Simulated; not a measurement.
# Si6Pt6La3, a composed functional: a self-consistent calculation at fixed positions

Program: an electronic-structure code (development build), plane waves with its own PAW datasets. The cell is a slab in vacuum. It was generated, and needn't be a real material.

## Input

Lengths are in Å, energies in eV and positions fractional. Keys for the starting density, mixing and convergence are left out.

```yaml
crystal:
  lattice:
    - [5.852204, 0.0, 0.0]
    - [1.742012, -4.014776, 0.0]
    - [0.0, 0.0, 21.51672]
  atoms:
    - { symbol: Si, position: [0.427123, 0.247338, 0.087169] }
    - { symbol: Si, position: [0.710472, 0.094999, 0.282782] }
    - { symbol: Si, position: [0.011361, 0.822697, 0.477144] }
    - { symbol: Si, position: [0.96465, 0.546645, 0.136524] }
    - { symbol: Si, position: [0.286163, 0.214449, 0.331483] }
    - { symbol: Si, position: [0.647533, 0.057065, 0.501186] }
    - { symbol: Pt, position: [0.784741, 0.091768, 0.161702] }
    - { symbol: Pt, position: [0.086816, 0.806875, 0.346634] }
    - { symbol: Pt, position: [0.381141, 0.647932, 0.538122] }
    - { symbol: Pt, position: [0.637065, 0.739601, 0.060336] }
    - { symbol: Pt, position: [0.92215, 0.495569, 0.270254] }
    - { symbol: Pt, position: [0.242224, 0.338912, 0.440331] }
    - { symbol: La, position: [0.138631, 0.908695, 0.021685] }
    - { symbol: La, position: [0.382117, 0.852364, 0.208473] }
    - { symbol: La, position: [0.650158, 0.603829, 0.40009] }
kpoints:
  mp_grid: { grid: [4, 5, 1], shift: [0.0, 0.5, 0.0] }
magnetization:
  spin_polarized: false
scf:
  occupations: { method: fermi_dirac, width: 0.0879 }
  lower_state_search: "off"
hamiltonian:
  pseudopotentials: { kind: paw }
  xc: { exchange: r2scan, correlation: pbe }
basis:
  ecutwfc: 500
```

## Result

- Free energy: -97841.7260 eV per cell, -6522.7817 eV per atom (its zero depends on the PAW datasets)
- Energy extrapolated to zero smearing: -97841.6251 eV per cell
- Valence electrons: 165
- k-points at the start of the run: 11
- Spin: not polarised

Electrons near each atom are the smooth valence density's integral over a sphere (radii in Å: Si 1.40, Pt 1.40, La 1.40). The spheres may overlap, only waves up to 11 Å⁻¹ are summed, and the values aren't ionic charges.

| Atom | Electrons |
|---|---|
| Si 1 | 3.79 |
| Si 2 | 3.62 |
| Si 3 | 4.11 |
| Si 4 | 3.62 |
| Si 5 | 3.88 |
| Si 6 | 3.60 |
| Pt 7 | 17.17 |
| Pt 8 | 17.23 |
| Pt 9 | 16.89 |
| Pt 10 | 17.25 |
| Pt 11 | 17.23 |
| Pt 12 | 17.31 |
| La 13 | 8.19 |
| La 14 | 8.18 |
| La 15 | 8.22 |

Long-wave Fourier components of the smooth valence density, as its integral over the cell times exp(-iG·r), in electrons:

| h k l | d, Å | Re | Im |
|---|---|---|---|
| 0 0 1 | 21.517 | -20.3 | -87.3 |
| 0 0 2 | 10.758 | 17.2 | -2.71 |
| 0 0 3 | 7.172 | -6.15 | -18.7 |
| 0 0 4 | 5.379 | 9.02 | -15.3 |
| 1 0 0 | 5.369 | 3.95 | -3.03 |
| 1 0 1 | 5.209 | 11.4 | 13.9 |
| 1 0 -1 | 5.209 | -12.8 | 50.9 |
| 1 0 2 | 4.804 | -3.88 | 0.39 |
| 1 0 -2 | 4.804 | -49.0 | -41.7 |
| 0 0 5 | 4.303 | -2.26 | -3.43 |
| 1 0 3 | 4.298 | 19.4 | 3.97 |
| 1 0 -3 | 4.298 | 19.4 | -10.2 |
| 1 1 0 | 4.089 | 2.39 | -0.39 |
| 1 1 1 | 4.017 | -4.85 | -4.85 |

This state isn't known to be the ground state.
